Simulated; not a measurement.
# Sb4I4, PBE: a self-consistent calculation at fixed positions

Program: an electronic-structure code (development build), plane waves with its own PAW datasets. The cell is a known structure type with other elements put in, at an estimated volume. It was generated, and needn't be a real material.

## Input

Lengths are in Å, energies in eV and positions fractional. Keys for the starting density, mixing and convergence are left out.

```yaml
crystal:
  lattice:
    - [4.586564, 0.0, 0.0]
    - [0.0, 4.586564, 0.0]
    - [0.0, 0.0, 14.476672]
  atoms:
    - { symbol: Sb, position: [0.0, 0.0, 0.0] }
    - { symbol: Sb, position: [0.5, 0.0, 0.5] }
    - { symbol: Sb, position: [0.5, 0.5, 0.0] }
    - { symbol: Sb, position: [0.0, 0.5, 0.5] }
    - { symbol: I, position: [0.25, 0.25, 0.153] }
    - { symbol: I, position: [0.25, 0.25, 0.653] }
    - { symbol: I, position: [0.75, 0.75, 0.347] }
    - { symbol: I, position: [0.75, 0.75, 0.847] }
kpoints:
  mp_grid: { grid: [4, 4, 2], shift: [0.5, 0.5, 0.5] }
magnetization:
  spin_polarized: false
scf:
  occupations: { method: fermi_dirac, width: 0.1231 }
  lower_state_search: "off"
hamiltonian:
  pseudopotentials: { kind: paw }
  xc: pbe
basis:
  ecutwfc: 420
```

## Result

- Free energy: -55988.1058 eV per cell, -6998.5132 eV per atom (its zero depends on the PAW datasets)
- Energy extrapolated to zero smearing: -55988.0110 eV per cell
- Valence electrons: 128
- k-points at the start of the run: 3
- Spin: not polarised

Electrons near each atom are the smooth valence density's integral over a sphere (radii in Å: Sb 1.40, I 1.40). The spheres may overlap, only waves up to 11 Å⁻¹ are summed, and the values aren't ionic charges.

| Atom | Electrons |
|---|---|
| Sb 1 | 13.03 |
| Sb 2 | 13.03 |
| Sb 3 | 13.03 |
| Sb 4 | 13.03 |
| I 5 | 15.19 |
| I 6 | 15.19 |
| I 7 | 15.19 |
| I 8 | 15.19 |

Long-wave Fourier components of the smooth valence density, as its integral over the cell times exp(-iG·r), in electrons:

| h k l | d, Å | Re | Im |
|---|---|---|---|
| 0 0 2 | 7.238 | 32.4 | 0.00 |
| 0 1 2 | 3.874 | -45.6 | 0.00 |
| 0 1 -2 | 3.874 | 45.6 | 0.00 |
| 1 0 2 | 3.874 | -45.6 | 0.00 |
| 1 0 -2 | 3.874 | 45.6 | 0.00 |
| 0 0 4 | 3.619 | 4.95 | 0.00 |
| 1 1 0 | 3.243 | -43.1 | 0.00 |
| 1 -1 0 | 3.243 | 43.1 | 0.00 |
| 1 1 1 | 3.165 | 36.7 | 0.00 |
| 1 1 -1 | 3.165 | 36.7 | 0.00 |
| 1 -1 1 | 3.165 | 36.7 | 0.00 |
| 1 -1 -1 | 3.165 | 36.7 | 0.00 |
| 1 1 2 | 2.960 | 13.7 | 0.00 |
| 1 1 -2 | 2.960 | 13.7 | 0.00 |

This state isn't known to be the ground state.
